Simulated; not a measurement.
# LaPb3, r2SCAN with spin-orbit coupling: a self-consistent calculation at fixed positions

Program: an electronic-structure code (development build), plane waves with its own PAW datasets. The cell is a known structure type with other elements put in, at an estimated volume. It was generated, and needn't be a real material.

## Input

Lengths are in Å, energies in eV and positions fractional. Keys for the starting density, mixing and convergence are left out.

```yaml
crystal:
  lattice:
    - [4.889758, 0.0, 0.0]
    - [0.0, 4.889758, 0.0]
    - [0.0, 0.0, 4.889758]
  atoms:
    - { symbol: La, position: [0.0, 0.0, 0.0] }
    - { symbol: Pb, position: [0.0, 0.5, 0.5] }
    - { symbol: Pb, position: [0.5, 0.0, 0.5] }
    - { symbol: Pb, position: [0.5, 0.5, 0.0] }
kpoints:
  mp_grid: { grid: [4, 4, 4], shift: [0.0, 0.0, 0.0] }
magnetization:
  noncollinear: true
  spin_orbit: true
scf:
  occupations: { method: fermi_dirac }
hamiltonian:
  pseudopotentials: { kind: paw_fr }
  xc: r2scan
basis:
  ecutwfc: 500
```

## Result

- Free energy: -41915.4720 eV per cell, -10478.8680 eV per atom (its zero depends on the PAW datasets)
- Energy extrapolated to zero smearing: -41915.4380 eV per cell
- Valence electrons: 53
- k-points at the start of the run: 10
- Spin: spinor wavefunctions, with every site's spin moment under 0.01 μB

Electrons near each atom are the smooth valence density's integral over a sphere (radii in Å: La 1.40, Pb 1.40). The spheres may overlap, only waves up to 11 Å⁻¹ are summed, and the values aren't ionic charges.

| Atom | Electrons |
|---|---|
| La 1 | 8.18 |
| Pb 2 | 12.12 |
| Pb 3 | 12.12 |
| Pb 4 | 12.12 |

Long-wave Fourier components of the smooth valence density, as its integral over the cell times exp(-iG·r), in electrons:

| h k l | d, Å | Re | Im |
|---|---|---|---|
| 0 0 1 | 4.890 | -3.65 | 0.00 |
| 0 1 0 | 4.890 | -3.65 | 0.00 |
| 1 0 0 | 4.890 | -3.65 | 0.00 |
| 0 1 1 | 3.458 | -3.77 | 0.00 |
| 0 1 -1 | 3.458 | -3.77 | 0.00 |
| 1 0 1 | 3.458 | -3.77 | 0.00 |
| 1 0 -1 | 3.458 | -3.77 | 0.00 |
| 1 1 0 | 3.458 | -3.77 | 0.00 |
| 1 -1 0 | 3.458 | -3.77 | 0.00 |
| 1 1 1 | 2.823 | 24.6 | 0.00 |
| 1 1 -1 | 2.823 | 24.6 | 0.00 |
| 1 -1 1 | 2.823 | 24.6 | 0.00 |
| 1 -1 -1 | 2.823 | 24.6 | 0.00 |
| 0 0 2 | 2.445 | 20.1 | 0.00 |

This state isn't known to be the ground state.
